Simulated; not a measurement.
# Al2Si2Na2, r2SCAN: a self-consistent calculation at fixed positions

Program: an electronic-structure code (development build), plane waves with its own PAW datasets. The cell is strained, with displaced atoms. It was generated, and needn't be a real material.

## Input

Lengths are in Å, energies in eV and positions fractional. Keys for the starting density, mixing and convergence are left out.

```yaml
crystal:
  lattice:
    - [4.029605, -0.042285, -0.108919]
    - [-0.042285, 4.112496, 0.049873]
    - [-0.194368, 0.089, 7.253738]
  atoms:
    - { symbol: Al, position: [0.802994, 0.259808, 0.972954] }
    - { symbol: Al, position: [0.237864, 0.795955, 0.955499] }
    - { symbol: Si, position: [0.230196, 0.250892, 0.289942] }
    - { symbol: Si, position: [0.791694, 0.773521, 0.770705] }
    - { symbol: Na, position: [0.252453, 0.274581, 0.612325] }
    - { symbol: Na, position: [0.845972, 0.726294, 0.369056] }
kpoints:
  mp_grid: { grid: [5, 5, 3], shift: [0.0, 0.0, 0.5] }
magnetization:
  spin_polarized: false
scf:
  occupations: { method: fermi_dirac }
  lower_state_search: "off"
hamiltonian:
  pseudopotentials: { kind: paw }
  xc: r2scan
basis:
  ecutwfc: 500
```

## Result

- Free energy: -5333.8642 eV per cell, -888.9774 eV per atom (its zero depends on the PAW datasets)
- Energy extrapolated to zero smearing: -5333.8239 eV per cell
- Valence electrons: 32
- k-points at the start of the run: 38
- Spin: not polarised

Electrons near each atom are the smooth valence density's integral over a sphere (radii in Å: Al 1.40, Si 1.40, Na 1.40). The spheres may overlap, only waves up to 11 Å⁻¹ are summed, and the values aren't ionic charges.

| Atom | Electrons |
|---|---|
| Al 1 | 2.06 |
| Al 2 | 2.19 |
| Si 3 | 3.05 |
| Si 4 | 3.52 |
| Na 5 | 8.49 |
| Na 6 | 8.42 |

Long-wave Fourier components of the smooth valence density, as the integral over the cell of the density times exp(-iG·r), in electrons:

| h k l | d, Å | Re | Im |
|---|---|---|---|
| 0 0 1 | 7.244 | -8.00 | 0.34 |
| 0 1 0 | 4.111 | -1.64 | -0.01 |
| 1 0 0 | 4.025 | 5.40 | -1.38 |
| 0 0 2 | 3.622 | -0.98 | 2.22 |
| 0 1 1 | 3.612 | 8.09 | 1.55 |
| 1 0 -1 | 3.601 | -8.04 | 4.73 |
| 0 1 -1 | 3.540 | -4.61 | 0.73 |
| 1 0 1 | 3.441 | 3.68 | -0.73 |
| 1 -1 0 | 2.905 | 12.5 | -3.60 |
| 1 1 0 | 2.848 | -13.3 | 4.03 |
| 1 0 -2 | 2.767 | 10.9 | -5.43 |
| 0 1 2 | 2.750 | -12.6 | -1.57 |
| 1 -1 -1 | 2.749 | -5.09 | 1.52 |
| 0 1 -2 | 2.687 | 12.3 | -1.74 |

This state isn't known to be the ground state.
